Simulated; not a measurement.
# K2F2, PBE: a self-consistent calculation at fixed positions

Program: an electronic-structure code (development build), plane waves with its own PAW datasets. The cell is strained, with displaced atoms. It was generated, and needn't be a real material.

## Input

Lengths are in Å, energies in eV and positions fractional. Keys for the starting density, mixing and convergence are left out.

```yaml
crystal:
  lattice:
    - [-2.746532, 0.000942, 2.595446]
    - [2.583265, -0.02848, 2.432179]
    - [-0.029422, 5.272342, -0.027538]
  atoms:
    - { symbol: K, position: [0.015851, 0.979083, 0.014758] }
    - { symbol: K, position: [0.508468, 0.487009, 0.493623] }
    - { symbol: F, position: [0.965184, 0.018813, 0.473532] }
    - { symbol: F, position: [0.459177, 0.51484, 0.992805] }
kpoints:
  mp_grid: { grid: [5, 5, 4], shift: [0.5, 0.5, 0.5] }
magnetization:
  spin_polarized: false
scf:
  occupations: { method: fermi_dirac }
  lower_state_search: "off"
hamiltonian:
  pseudopotentials: { kind: paw }
  xc: pbe
basis:
  ecutwfc: 420
```

## Result

- Free energy: -4697.2872 eV per cell, -1174.3218 eV per atom (its zero depends on the PAW datasets)
- Energy extrapolated to zero smearing: -4697.2872 eV per cell
- Valence electrons: 32
- k-points at the start of the run: 50
- Spin: not polarised

Electrons near each atom are the smooth valence density's integral over a sphere (radii in Å: K 1.40, F 0.96). The spheres may overlap, only waves up to 11 Å⁻¹ are summed, and the values aren't ionic charges.

| Atom | Electrons |
|---|---|
| K 1 | 7.94 |
| K 2 | 7.92 |
| F 3 | 6.71 |
| F 4 | 6.71 |

Long-wave Fourier components of the smooth valence density, as its integral over the cell times exp(-iG·r), in electrons:

| h k l | d, Å | Re | Im |
|---|---|---|---|
| 0 0 1 | 5.272 | 0.07 | -1.75 |
| 1 0 0 | 3.772 | 0.04 | -0.51 |
| 0 1 0 | 3.542 | -0.04 | 0.14 |
| 1 0 -1 | 3.068 | -0.84 | -2.00 |
| 1 0 1 | 3.068 | -0.37 | -4.85 |
| 0 1 -1 | 2.961 | -0.89 | 3.64 |
| 0 1 1 | 2.919 | -1.11 | 0.80 |
| 1 -1 0 | 2.661 | 18.7 | 1.88 |
| 0 0 2 | 2.636 | 18.9 | 1.70 |
| 1 1 0 | 2.510 | 18.3 | 1.57 |
| 1 -1 1 | 2.386 | 0.04 | -1.34 |
| 1 -1 -1 | 2.364 | -0.13 | 0.75 |
| 1 1 -1 | 2.276 | -0.05 | 1.33 |
| 1 1 1 | 2.256 | 0.06 | -0.72 |

This state isn't known to be the ground state.
